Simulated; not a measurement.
# BrO6Sr2Zn, r2SCAN: a self-consistent calculation at fixed positions

Program: an electronic-structure code (development build), plane waves with its own PAW datasets. The cell is a known structure type with other elements put in, then strained and with its atoms displaced. It was generated, and needn't be a real material.

## Input

Lengths are in Å, energies in eV and positions fractional. Keys for the starting density, mixing and convergence are left out.

```yaml
crystal:
  lattice:
    - [0.032326, 6.016196, -0.00947]
    - [5.876682, 0.032326, 0.092741]
    - [2.887961, 3.031055, -4.183295]
  atoms:
    - { symbol: Br, position: [0.524346, 0.502223, 0.991197] }
    - { symbol: O, position: [0.257667, 0.254979, 0.498566] }
    - { symbol: O, position: [0.741653, 0.725726, 0.520935] }
    - { symbol: O, position: [0.248995, 0.282578, 0.996755] }
    - { symbol: O, position: [0.285414, 0.769929, 0.002888] }
    - { symbol: O, position: [0.807098, 0.701735, 0.993639] }
    - { symbol: O, position: [0.707729, 0.2141, 0.00097] }
    - { symbol: Sr, position: [0.733311, 0.286561, 0.512178] }
    - { symbol: Sr, position: [0.28319, 0.785984, 0.469087] }
    - { symbol: Zn, position: [0.002081, 0.01108, 0.009212] }
kpoints:
  mp_grid: { grid: [4, 4, 4], shift: [0.5, 0.0, 0.5] }
magnetization:
  spin_polarized: false
scf:
  occupations: { method: fermi_dirac }
  lower_state_search: "off"
hamiltonian:
  pseudopotentials: { kind: paw }
  xc: r2scan
basis:
  ecutwfc: 500
```

## Result

- Free energy: -16637.3532 eV per cell, -1663.7353 eV per atom (its zero depends on the PAW datasets)
- Energy extrapolated to zero smearing: -16637.2943 eV per cell
- Valence electrons: 75
- k-points at the start of the run: 32
- Spin: not polarised

Electrons near each atom are the smooth valence density's integral over a sphere (radii in Å: Br 1.40, O 0.95, Sr 1.40, Zn 1.40). The spheres may overlap, only waves up to 11 Å⁻¹ are summed, and the values aren't ionic charges.

| Atom | Electrons |
|---|---|
| Br 1 | 6.26 |
| O 2 | 5.52 |
| O 3 | 5.58 |
| O 4 | 5.54 |
| O 5 | 5.52 |
| O 6 | 5.53 |
| O 7 | 5.60 |
| Sr 8 | 7.95 |
| Sr 9 | 7.93 |
| Zn 10 | 11.14 |

Long-wave Fourier components of the smooth valence density, as its integral over the cell times exp(-iG·r), in electrons:

| h k l | d, Å | Re | Im |
|---|---|---|---|
| 1 0 1 | 4.908 | 4.76 | -0.57 |
| 0 1 0 | 4.896 | 3.63 | -0.77 |
| 1 0 0 | 4.892 | 2.16 | 0.18 |
| 0 1 1 | 4.753 | 6.72 | -1.86 |
| 1 1 1 | 4.226 | 10.7 | 2.62 |
| 0 0 1 | 4.223 | 11.6 | -0.24 |
| 1 -1 0 | 4.180 | 10.4 | -4.65 |
| 1 1 0 | 3.018 | 9.88 | -2.49 |
| 1 -1 1 | 3.009 | 9.89 | 1.82 |
| 2 0 1 | 3.008 | 12.8 | 0.22 |
| 1 1 2 | 2.958 | 9.63 | -1.75 |
| 0 2 1 | 2.937 | 11.5 | -6.27 |
| 1 -1 -1 | 2.935 | 9.00 | -0.36 |
| 2 1 1 | 2.571 | 0.46 | -1.24 |

This state isn't known to be the ground state.
